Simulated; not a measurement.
# Mn4Bi4, PBE: a self-consistent calculation at fixed positions

Program: an electronic-structure code (development build), plane waves with its own PAW datasets. The cell is a known structure type with other elements put in, then strained and with its atoms displaced. It was generated, and needn't be a real material.

## Input

Lengths are in Å, energies in eV and positions fractional. Keys for the starting density, mixing and convergence are left out.

```yaml
crystal:
  lattice:
    - [-7.90846, -0.146184, 0.362903]
    - [-0.339034, -4.407057, 6.142476]
    - [-0.185891, 4.154525, 5.959579]
  atoms:
    - { symbol: Mn, position: [0.859031, 0.874109, 0.876739] }
    - { symbol: Mn, position: [0.63233, 0.392925, 0.363403] }
    - { symbol: Mn, position: [0.373976, 0.628752, 0.606946] }
    - { symbol: Mn, position: [0.132175, 0.102018, 0.150587] }
    - { symbol: Bi, position: [0.712286, 0.863786, 0.367188] }
    - { symbol: Bi, position: [0.239858, 0.641819, 0.130591] }
    - { symbol: Bi, position: [0.238221, 0.090195, 0.588575] }
    - { symbol: Bi, position: [0.789375, 0.371643, 0.856804] }
kpoints:
  mp_grid: { grid: [3, 3, 3], shift: [0.5, 0.5, 0.0] }
magnetization:
  spin_polarized: false
scf:
  occupations: { method: fermi_dirac }
  lower_state_search: "off"
hamiltonian:
  pseudopotentials: { kind: paw }
  xc: pbe
basis:
  ecutwfc: 420
```

## Result

- Free energy: -65156.2131 eV per cell, -8144.5266 eV per atom (its zero depends on the PAW datasets)
- Energy extrapolated to zero smearing: -65155.3256 eV per cell
- Valence electrons: 120
- k-points at the start of the run: 14
- Spin: not polarised

Electrons near each atom are the smooth valence density's integral over a sphere (radii in Å: Mn 1.40, Bi 1.40). The spheres may overlap, only waves up to 11 Å⁻¹ are summed, and the values aren't ionic charges.

| Atom | Electrons |
|---|---|
| Mn 1 | 13.62 |
| Mn 2 | 13.62 |
| Mn 3 | 13.64 |
| Mn 4 | 13.65 |
| Bi 5 | 12.57 |
| Bi 6 | 12.58 |
| Bi 7 | 12.59 |
| Bi 8 | 12.58 |

Long-wave Fourier components of the smooth valence density, as the integral over the cell of the density times exp(-iG·r), in electrons:

| h k l | d, Å | Re | Im |
|---|---|---|---|
| 1 0 0 | 7.882 | 1.01 | 0.16 |
| 0 1 0 | 7.111 | 2.81 | 6.58 |
| 0 0 1 | 6.848 | -4.73 | -5.51 |
| 0 1 1 | 6.029 | 1.15 | -1.11 |
| 1 1 0 | 5.503 | 25.0 | -9.53 |
| 1 0 1 | 5.230 | 22.6 | 7.76 |
| 1 0 -1 | 5.112 | 31.8 | 0.20 |
| 1 -1 0 | 5.082 | 20.1 | -0.11 |
| 1 1 1 | 5.006 | 4.56 | 7.23 |
| 1 -1 -1 | 4.598 | -6.56 | 4.63 |
| 0 1 -1 | 4.276 | 5.70 | 1.49 |
| 2 0 0 | 3.941 | -41.7 | -2.70 |
| 1 1 -1 | 3.813 | 0.60 | 7.09 |
| 1 -1 1 | 3.707 | -5.33 | -3.85 |

This state isn't known to be the ground state. Spin polarisation was switched off, and a magnetic state may lie much lower.
